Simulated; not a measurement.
# La4Sb4Te4, a composed functional: a self-consistent calculation at fixed positions

Program: an electronic-structure code (development build), plane waves with its own PAW datasets. The cell is disordered. It was generated, and needn't be a real material.

## Input

Lengths are in Å, energies in eV and positions fractional. Keys for the starting density, mixing and convergence are left out.

```yaml
crystal:
  lattice:
    - [6.49667, -1.097126, -0.757832]
    - [-0.752387, 7.855889, 0.131093]
    - [-1.609239, 1.147802, 7.698408]
  atoms:
    - { symbol: La, position: [0.067819, 0.953369, 0.805571] }
    - { symbol: La, position: [0.69734, 0.022638, 0.360995] }
    - { symbol: La, position: [0.958372, 0.450344, 0.183121] }
    - { symbol: La, position: [0.791143, 0.57223, 0.539909] }
    - { symbol: Sb, position: [0.455954, 0.690324, 0.71349] }
    - { symbol: Sb, position: [0.450112, 0.269393, 0.000115] }
    - { symbol: Sb, position: [0.81482, 0.821485, 0.100942] }
    - { symbol: Sb, position: [0.582337, 0.042335, 0.81884] }
    - { symbol: Te, position: [0.221927, 0.346515, 0.612033] }
    - { symbol: Te, position: [0.377741, 0.274315, 0.338351] }
    - { symbol: Te, position: [0.205833, 0.863278, 0.394233] }
    - { symbol: Te, position: [0.379922, 0.718828, 0.104496] }
kpoints:
  mp_grid: { grid: [3, 3, 3], shift: [0.0, 0.0, 0.0] }
magnetization:
  spin_polarized: false
scf:
  occupations: { method: fermi_dirac }
  lower_state_search: "off"
hamiltonian:
  pseudopotentials: { kind: paw }
  xc:
    exchange: { pbe: { weight: 1.0, kappa: 0.878, mu: 0.2472 } }
    correlation: pbe
basis:
  ecutwfc: 420
```

## Result

- Free energy: -79186.3195 eV per cell, -6598.8600 eV per atom (its zero depends on the PAW datasets)
- Energy extrapolated to zero smearing: -79186.1649 eV per cell
- Valence electrons: 168
- k-points at the start of the run: 14
- Spin: not polarised

Electrons near each atom are the smooth valence density's integral over a sphere (radii in Å: La 1.40, Sb 1.40, Te 1.40). The spheres may overlap, only waves up to 11 Å⁻¹ are summed, and the values aren't ionic charges.

| Atom | Electrons |
|---|---|
| La 1 | 8.26 |
| La 2 | 8.27 |
| La 3 | 8.24 |
| La 4 | 8.19 |
| Sb 5 | 13.12 |
| Sb 6 | 13.18 |
| Sb 7 | 13.29 |
| Sb 8 | 13.15 |
| Te 9 | 14.20 |
| Te 10 | 14.21 |
| Te 11 | 14.16 |
| Te 12 | 14.21 |

Long-wave Fourier components of the smooth valence density, as its integral over the cell times exp(-iG·r), in electrons:

| h k l | d, Å | Re | Im |
|---|---|---|---|
| 0 1 0 | 7.582 | 9.51 | 9.35 |
| 0 0 1 | 7.456 | 0.76 | -7.77 |
| 1 0 0 | 6.106 | -29.8 | -20.7 |
| 1 0 -1 | 5.628 | -12.3 | 23.2 |
| 0 1 1 | 5.609 | 10.8 | 10.2 |
| 1 -1 0 | 5.354 | 8.58 | 0.82 |
| 1 -1 -1 | 5.268 | 12.3 | -0.61 |
| 0 1 -1 | 5.065 | 5.35 | 5.15 |
| 1 1 0 | 4.322 | -12.3 | 18.7 |
| 1 0 1 | 4.151 | -11.6 | 5.60 |
| 1 1 -1 | 4.020 | -4.81 | 11.0 |
| 0 2 0 | 3.791 | -24.1 | 19.3 |
| 1 -1 1 | 3.787 | -16.8 | 4.61 |
| 0 0 2 | 3.728 | -4.20 | -5.41 |

This state isn't known to be the ground state.
